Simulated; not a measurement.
# Re4Si4BaGaHSn, PBE: a self-consistent calculation at fixed positions

Program: an electronic-structure code (development build), plane waves with its own PAW datasets. The cell is a stack of two films. It was generated, and needn't be a real material.

## Input

Lengths are in Å, energies in eV and positions fractional. Keys for the starting density, mixing and convergence are left out.

```yaml
crystal:
  lattice:
    - [4.947258, -0.128707, 0.048135]
    - [-0.138897, 5.007231, -0.027379]
    - [0.092624, -0.04882, 9.258905]
  atoms:
    - { symbol: Re, position: [0.90491, 0.170908, 0.045282] }
    - { symbol: Re, position: [0.410641, 0.342483, 0.417215] }
    - { symbol: Re, position: [0.626963, 0.610153, 0.208093] }
    - { symbol: Re, position: [0.164794, 0.830078, 0.33861] }
    - { symbol: Si, position: [0.627558, 0.832588, 0.432842] }
    - { symbol: Si, position: [0.11315, 0.703183, 0.087612] }
    - { symbol: Si, position: [0.938071, 0.327642, 0.33476] }
    - { symbol: Si, position: [0.451274, 0.107437, 0.16346] }
    - { symbol: Ba, position: [0.113428, 0.873423, 0.745233] }
    - { symbol: Ga, position: [0.615446, 0.421176, 0.587487] }
    - { symbol: H, position: [0.630005, 0.732143, 0.594364] }
    - { symbol: Sn, position: [0.635877, 0.345653, 0.910532] }
kpoints:
  mp_grid: { grid: [4, 4, 2], shift: [0.0, 0.0, 0.5] }
magnetization:
  spin_polarized: false
scf:
  occupations: { method: methfessel_paxton, width: 0.0332 }
  lower_state_search: "off"
hamiltonian:
  pseudopotentials: { kind: paw }
  xc: pbe
basis:
  ecutwfc: 420
```

## Result

- Free energy: -61778.0988 eV per cell, -5148.1749 eV per atom (its zero depends on the PAW datasets)
- Energy extrapolated to zero smearing: -61778.0987 eV per cell
- Valence electrons: 114
- k-points at the start of the run: 16
- Spin: not polarised

Electrons near each atom are the smooth valence density's integral over a sphere (radii in Å: Re 1.40, Si 1.40, Ba 1.40, Ga 1.40, H 0.66, Sn 1.40). The spheres may overlap, only waves up to 11 Å⁻¹ are summed, and the values aren't ionic charges.

| Atom | Electrons |
|---|---|
| Re 1 | 14.09 |
| Re 2 | 14.39 |
| Re 3 | 13.86 |
| Re 4 | 13.74 |
| Si 5 | 3.93 |
| Si 6 | 3.49 |
| Si 7 | 3.56 |
| Si 8 | 3.64 |
| Ba 9 | 7.37 |
| Ga 10 | 13.42 |
| H 11 | 0.78 |
| Sn 12 | 12.95 |

Long-wave Fourier components of the smooth valence density, as its integral over the cell times exp(-iG·r), in electrons:

| h k l | d, Å | Re | Im |
|---|---|---|---|
| 0 0 1 | 9.257 | -3.19 | -22.9 |
| 0 1 0 | 5.002 | -14.7 | -10.8 |
| 1 0 0 | 4.941 | -13.7 | 11.2 |
| 0 0 2 | 4.629 | 5.12 | 6.90 |
| 0 1 -1 | 4.419 | -1.34 | -8.59 |
| 1 0 1 | 4.394 | 8.09 | 16.1 |
| 0 1 1 | 4.382 | 17.9 | -7.71 |
| 1 0 -1 | 4.324 | 20.2 | 14.5 |
| 1 -1 0 | 3.613 | 11.5 | -25.9 |
| 1 1 0 | 3.425 | 38.6 | -5.16 |
| 0 1 -2 | 3.414 | -5.53 | -28.2 |
| 1 0 2 | 3.411 | 11.7 | 7.28 |
| 1 -1 1 | 3.390 | -3.81 | 7.91 |
| 0 1 2 | 3.380 | -1.42 | -22.0 |

This state isn't known to be the ground state.
